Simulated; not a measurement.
# Ru8Nd4, PBE: a self-consistent calculation at fixed positions

Program: an electronic-structure code (development build), plane waves with its own PAW datasets. The cell matches entry 1539330 of the Crystallography Open Database, at 0.965 times its volume per atom.

## Input

Lengths are in Å, energies in eV and positions fractional. Keys for the starting density, mixing and convergence are left out.

```yaml
crystal:
  lattice:
    - [3.7731285, 7.54625699, 3.7731285]
    - [3.7731285, 0.0, 3.7731285]
    - [-3.7731285, 0.0, 3.7731285]
  atoms:
    - { symbol: Ru, position: [0.125, 0.625, 0.5] }
    - { symbol: Ru, position: [0.625, 0.625, 0.0] }
    - { symbol: Ru, position: [0.375, 0.625, 0.75] }
    - { symbol: Ru, position: [0.875, 0.625, 0.25] }
    - { symbol: Ru, position: [0.375, 0.625, 0.25] }
    - { symbol: Ru, position: [0.875, 0.625, 0.75] }
    - { symbol: Ru, position: [0.125, 0.125, 0.5] }
    - { symbol: Ru, position: [0.625, 0.125, 0.0] }
    - { symbol: Nd, position: [0.0, 0.0, 0.0] }
    - { symbol: Nd, position: [0.5, 0.0, 0.5] }
    - { symbol: Nd, position: [0.25, 0.25, 0.0] }
    - { symbol: Nd, position: [0.75, 0.25, 0.5] }
kpoints:
  mp_grid: { grid: [3, 4, 4], shift: [0.5, 0.5, 0.0] }
magnetization:
  spin_polarized: true
scf:
  occupations: { method: fermi_dirac }
hamiltonian:
  pseudopotentials: { kind: paw }
  xc: pbe
basis:
  ecutwfc: 420
```

## Result

- Free energy: -76355.2910 eV per cell, -6362.9409 eV per atom (its zero depends on the PAW datasets)
- Energy extrapolated to zero smearing: -76354.8253 eV per cell
- Valence electrons: 184
- k-points at the start of the run: 18
- Spin: collinear
- Total spin moment of the cell: about 10.2 μB

Electrons near each atom are the smooth valence density's integral over a sphere (radii in Å: Ru 1.40, Nd 1.40). The spheres may overlap, only waves up to 11 Å⁻¹ are summed, and the values aren't ionic charges. The spin moments are the program's own, from other spheres that don't overlap.

| Atom | Electrons | Spin moment, μB |
|---|---|---|
| Ru 1 | 15.27 | -0.35 |
| Ru 2 | 15.27 | -0.35 |
| Ru 3 | 15.27 | -0.33 |
| Ru 4 | 15.27 | -0.33 |
| Ru 5 | 15.27 | -0.33 |
| Ru 6 | 15.27 | -0.33 |
| Ru 7 | 15.27 | -0.34 |
| Ru 8 | 15.27 | -0.34 |
| Nd 9 | 11.72 | 3.10 |
| Nd 10 | 11.72 | 3.10 |
| Nd 11 | 11.72 | 3.10 |
| Nd 12 | 11.72 | 3.10 |

Long-wave Fourier components of the smooth valence density, as its integral over the cell times exp(-iG·r), in electrons:

| h k l | d, Å | Re | Im |
|---|---|---|---|
| 0 1 0 | 4.357 | -16.3 | 16.3 |
| 1 0 1 | 4.357 | -16.3 | 16.3 |
| 1 0 -1 | 4.357 | -16.3 | 16.3 |
| 2 1 0 | 4.357 | -16.3 | -16.3 |
| 0 0 2 | 2.668 | 22.0 | 0.00 |
| 2 2 0 | 2.668 | 22.0 | 0.00 |
| 1 -1 1 | 2.668 | 22.0 | 0.00 |
| 1 -1 -1 | 2.668 | 22.0 | 0.00 |
| 3 1 1 | 2.668 | 22.0 | 0.00 |
| 3 1 -1 | 2.668 | 22.0 | 0.00 |
| 0 1 2 | 2.275 | 28.3 | -28.3 |
| 0 1 -2 | 2.275 | 28.3 | -28.3 |
| 1 2 1 | 2.275 | 28.3 | 28.3 |
| 1 2 -1 | 2.275 | 28.3 | 28.3 |

This state isn't known to be the ground state. An open f shell has many self-consistent states, and a run often ends in a higher one.
